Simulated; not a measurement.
# Cs2Cl6RePb, a composed functional: a self-consistent calculation at fixed positions

Program: an electronic-structure code (development build), plane waves with its own PAW datasets. The cell is a crystal's, with a point defect. It was generated, and needn't be a real material.

## Input

Lengths are in Å, energies in eV and positions fractional. Keys for the starting density, mixing and convergence are left out.

```yaml
crystal:
  lattice:
    - [-0.030771, 5.342242, 5.435429]
    - [5.200076, 0.151667, 5.252991]
    - [5.488468, 5.448197, -0.136725]
  atoms:
    - { symbol: Cs, position: [0.235766, 0.240651, 0.248728] }
    - { symbol: Cs, position: [0.779474, 0.72763, 0.766338] }
    - { symbol: Cl, position: [0.795981, 0.222294, 0.22343] }
    - { symbol: Cl, position: [0.211887, 0.782231, 0.246603] }
    - { symbol: Cl, position: [0.196191, 0.768678, 0.783568] }
    - { symbol: Cl, position: [0.769851, 0.232144, 0.756084] }
    - { symbol: Cl, position: [0.216642, 0.215325, 0.782105] }
    - { symbol: Cl, position: [0.763798, 0.773842, 0.226102] }
    - { symbol: Re, position: [0.992409, 0.035548, 0.975317] }
    - { symbol: Pb, position: [0.623039, 0.391931, 0.5208] }
kpoints:
  mp_grid: { grid: [3, 3, 3], shift: [0.0, 0.0, 0.0] }
magnetization:
  spin_polarized: false
scf:
  occupations: { method: fermi_dirac }
  lower_state_search: "off"
hamiltonian:
  pseudopotentials: { kind: paw }
  xc: { exchange: pbe, correlation: none }
basis:
  ecutwfc: 420
```

## Result

- Free energy: -40066.9383 eV per cell, -4006.6938 eV per atom (its zero depends on the PAW datasets)
- Energy extrapolated to zero smearing: -40066.8355 eV per cell
- Valence electrons: 89
- k-points at the start of the run: 14
- Spin: not polarised

Electrons near each atom are the smooth valence density's integral over a sphere (radii in Å: Cs 1.40, Cl 1.28, Re 1.40, Pb 1.40). The spheres may overlap, only waves up to 11 Å⁻¹ are summed, and the values aren't ionic charges.

| Atom | Electrons |
|---|---|
| Cs 1 | 6.66 |
| Cs 2 | 6.66 |
| Cl 3 | 6.33 |
| Cl 4 | 6.19 |
| Cl 5 | 6.23 |
| Cl 6 | 6.61 |
| Cl 7 | 6.37 |
| Cl 8 | 6.20 |
| Re 9 | 13.67 |
| Pb 10 | 12.23 |

Long-wave Fourier components of the smooth valence density, as its integral over the cell times exp(-iG·r), in electrons:

| h k l | d, Å | Re | Im |
|---|---|---|---|
| 0 0 1 | 6.395 | 6.57 | 3.20 |
| 1 0 0 | 6.227 | 13.9 | 8.75 |
| 1 1 1 | 6.185 | 2.16 | 2.34 |
| 0 1 0 | 5.953 | 8.52 | -9.70 |
| 1 1 0 | 5.405 | 22.7 | -4.07 |
| 0 1 1 | 5.348 | 21.2 | 3.68 |
| 1 0 1 | 5.314 | 18.4 | -5.07 |
| 1 0 -1 | 3.920 | 18.7 | -7.25 |
| 1 1 2 | 3.865 | 18.3 | -1.78 |
| 2 1 1 | 3.810 | 14.5 | -8.92 |
| 0 1 -1 | 3.769 | 15.5 | 4.33 |
| 1 2 1 | 3.693 | 17.4 | 0.62 |
| 1 -1 0 | 3.681 | 11.1 | -7.99 |
| 0 1 2 | 3.322 | -2.44 | -2.48 |

This state isn't known to be the ground state.
